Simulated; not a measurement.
# Lu2H4Cl2O4, r2SCAN: a self-consistent calculation at fixed positions

Program: an electronic-structure code (development build), plane waves with its own PAW datasets. The cell is a crystal's, with a point defect. It was generated, and needn't be a real material.

## Input

Lengths are in Å, energies in eV and positions fractional. Keys for the starting density, mixing and convergence are left out.

```yaml
crystal:
  lattice:
    - [5.917529, 0.136363, -0.127459]
    - [0.077473, 3.647357, 0.098017]
    - [-1.744194, 0.139432, 6.351614]
  atoms:
    - { symbol: Lu, position: [0.276363, 0.263142, 0.110511] }
    - { symbol: Lu, position: [0.714597, 0.740885, 0.89253] }
    - { symbol: H, position: [0.24062, 0.735911, 0.430085] }
    - { symbol: Cl, position: [0.795464, 0.254047, 0.589642] }
    - { symbol: O, position: [0.109398, 0.726163, 0.92067] }
    - { symbol: O, position: [0.896131, 0.246922, 0.095726] }
    - { symbol: Cl, position: [0.137338, 0.746999, 0.763906] }
    - { symbol: H, position: [0.861997, 0.24804, 0.236827] }
    - { symbol: O, position: [0.5463, 0.763579, 0.152112] }
    - { symbol: O, position: [0.461343, 0.277715, 0.844705] }
    - { symbol: H, position: [0.641973, 0.755618, 0.30818] }
    - { symbol: H, position: [0.350011, 0.242873, 0.70376] }
kpoints:
  mp_grid: { grid: [3, 5, 3], shift: [0.0, 0.5, 0.5] }
magnetization:
  spin_polarized: false
scf:
  occupations: { method: cold, width: 0.0271 }
  lower_state_search: "off"
hamiltonian:
  pseudopotentials: { kind: paw }
  xc: r2scan
basis:
  ecutwfc: 500
```

## Result

- Free energy: -33985.3016 eV per cell, -2832.1085 eV per atom (its zero depends on the PAW datasets)
- Energy extrapolated to zero smearing: -33985.3016 eV per cell
- Valence electrons: 92
- k-points at the start of the run: 23
- Spin: not polarised

Electrons near each atom are the smooth valence density's integral over a sphere (radii in Å: Lu 1.40, H 0.66, Cl 1.28, O 0.95). The spheres may overlap, only waves up to 11 Å⁻¹ are summed, and the values aren't ionic charges.

| Atom | Electrons |
|---|---|
| Lu 1 | 22.96 |
| Lu 2 | 22.96 |
| H 3 | 0.57 |
| Cl 4 | 6.30 |
| O 5 | 6.99 |
| O 6 | 5.92 |
| Cl 7 | 9.69 |
| H 8 | 0.94 |
| O 9 | 5.89 |
| O 10 | 5.94 |
| H 11 | 0.91 |
| H 12 | 0.99 |

Long-wave Fourier components of the smooth valence density, as its integral over the cell times exp(-iG·r), in electrons:

| h k l | d, Å | Re | Im |
|---|---|---|---|
| 0 0 1 | 6.305 | 44.6 | 7.17 |
| 1 0 0 | 5.666 | -5.60 | 0.71 |
| 1 0 -1 | 4.986 | 11.9 | -6.29 |
| 1 0 1 | 3.717 | -21.6 | -1.17 |
| 0 1 0 | 3.640 | -3.96 | 0.14 |
| 0 1 1 | 3.232 | -23.0 | 2.05 |
| 1 0 -2 | 3.168 | 26.0 | 6.02 |
| 0 0 2 | 3.153 | 5.05 | -3.20 |
| 1 1 0 | 3.147 | -24.1 | 1.16 |
| 0 1 -1 | 3.079 | 17.4 | 4.19 |
| 1 -1 0 | 2.985 | 24.2 | 1.41 |
| 1 1 -1 | 2.949 | -17.4 | -3.35 |
| 1 -1 -1 | 2.931 | 15.0 | 4.04 |
| 2 0 -1 | 2.916 | -25.7 | -2.40 |

This state isn't known to be the ground state.
